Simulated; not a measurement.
# Eu2Ga6Ge5, BLYP: a self-consistent calculation at fixed positions

Program: an electronic-structure code (development build), plane waves with its own PAW datasets. The cell is a known structure type with other elements put in, at an estimated volume. It was generated, and needn't be a real material.

## Input

Lengths are in Å, energies in eV and positions fractional. Keys for the starting density, mixing and convergence are left out.

```yaml
crystal:
  lattice:
    - [0.0, 4.276509, 0.0]
    - [4.276509, 0.0, 0.0]
    - [2.138254, 2.138254, -12.916747]
  atoms:
    - { symbol: Eu, position: [0.35104, 0.35104, 0.29792] }
    - { symbol: Eu, position: [0.64896, 0.64896, 0.70208] }
    - { symbol: Ga, position: [0.05232, 0.55232, 0.89536] }
    - { symbol: Ga, position: [0.55232, 0.05232, 0.89536] }
    - { symbol: Ga, position: [0.94768, 0.44768, 0.10464] }
    - { symbol: Ga, position: [0.44768, 0.94768, 0.10464] }
    - { symbol: Ga, position: [0.75, 0.25, 0.5] }
    - { symbol: Ga, position: [0.25, 0.75, 0.5] }
    - { symbol: Ge, position: [0.5, 0.5, 0.0] }
    - { symbol: Ge, position: [0.1057, 0.1057, 0.7886] }
    - { symbol: Ge, position: [0.8943, 0.8943, 0.2114] }
    - { symbol: Ge, position: [0.1971, 0.1971, 0.6058] }
    - { symbol: Ge, position: [0.8029, 0.8029, 0.3942] }
kpoints:
  mp_grid: { grid: [4, 4, 2], shift: [0.0, 0.0, 0.0] }
magnetization:
  spin_polarized: false
scf:
  occupations: { method: methfessel_paxton, width: 0.0125 }
  lower_state_search: "off"
hamiltonian:
  pseudopotentials: { kind: paw }
  xc: blyp
basis:
  ecutwfc: 420
```

## Result

- Free energy: -61842.7552 eV per cell, -4757.1350 eV per atom (its zero depends on the PAW datasets)
- Energy extrapolated to zero smearing: -61842.7552 eV per cell
- Valence electrons: 182
- k-points at the start of the run: 14
- Spin: not polarised

Electrons near each atom are the smooth valence density's integral over a sphere (radii in Å: Eu 1.40, Ga 1.40, Ge 1.40). The spheres may overlap, only waves up to 11 Å⁻¹ are summed, and the values aren't ionic charges.

| Atom | Electrons |
|---|---|
| Eu 1 | 14.81 |
| Eu 2 | 14.81 |
| Ga 3 | 12.33 |
| Ga 4 | 12.33 |
| Ga 5 | 12.33 |
| Ga 6 | 12.33 |
| Ga 7 | 12.30 |
| Ga 8 | 12.30 |
| Ge 9 | 13.50 |
| Ge 10 | 13.38 |
| Ge 11 | 13.38 |
| Ge 12 | 13.36 |
| Ge 13 | 13.36 |

Long-wave Fourier components of the smooth valence density, as its integral over the cell times exp(-iG·r), in electrons:

| h k l | d, Å | Re | Im |
|---|---|---|---|
| 0 0 1 | 12.917 | 3.79 | 0.00 |
| 0 0 2 | 6.458 | 7.77 | 0.00 |
| 0 0 3 | 4.306 | -12.9 | 0.00 |
| 0 1 0 | 4.219 | -0.56 | 0.00 |
| 0 1 1 | 4.219 | -0.56 | 0.00 |
| 1 0 0 | 4.219 | -0.56 | 0.00 |
| 1 0 1 | 4.219 | -0.56 | 0.00 |
| 0 1 2 | 3.830 | -16.4 | 0.00 |
| 0 1 -1 | 3.830 | -16.4 | 0.00 |
| 1 0 2 | 3.830 | -16.4 | 0.00 |
| 1 0 -1 | 3.830 | -16.4 | 0.00 |
| 0 1 3 | 3.294 | -9.34 | 0.00 |
| 0 1 -2 | 3.294 | -9.34 | 0.00 |
| 1 0 3 | 3.294 | -9.34 | 0.00 |

A later search on this cell and these settings reached a state 11 meV per atom lower, so the state above isn't the ground state.
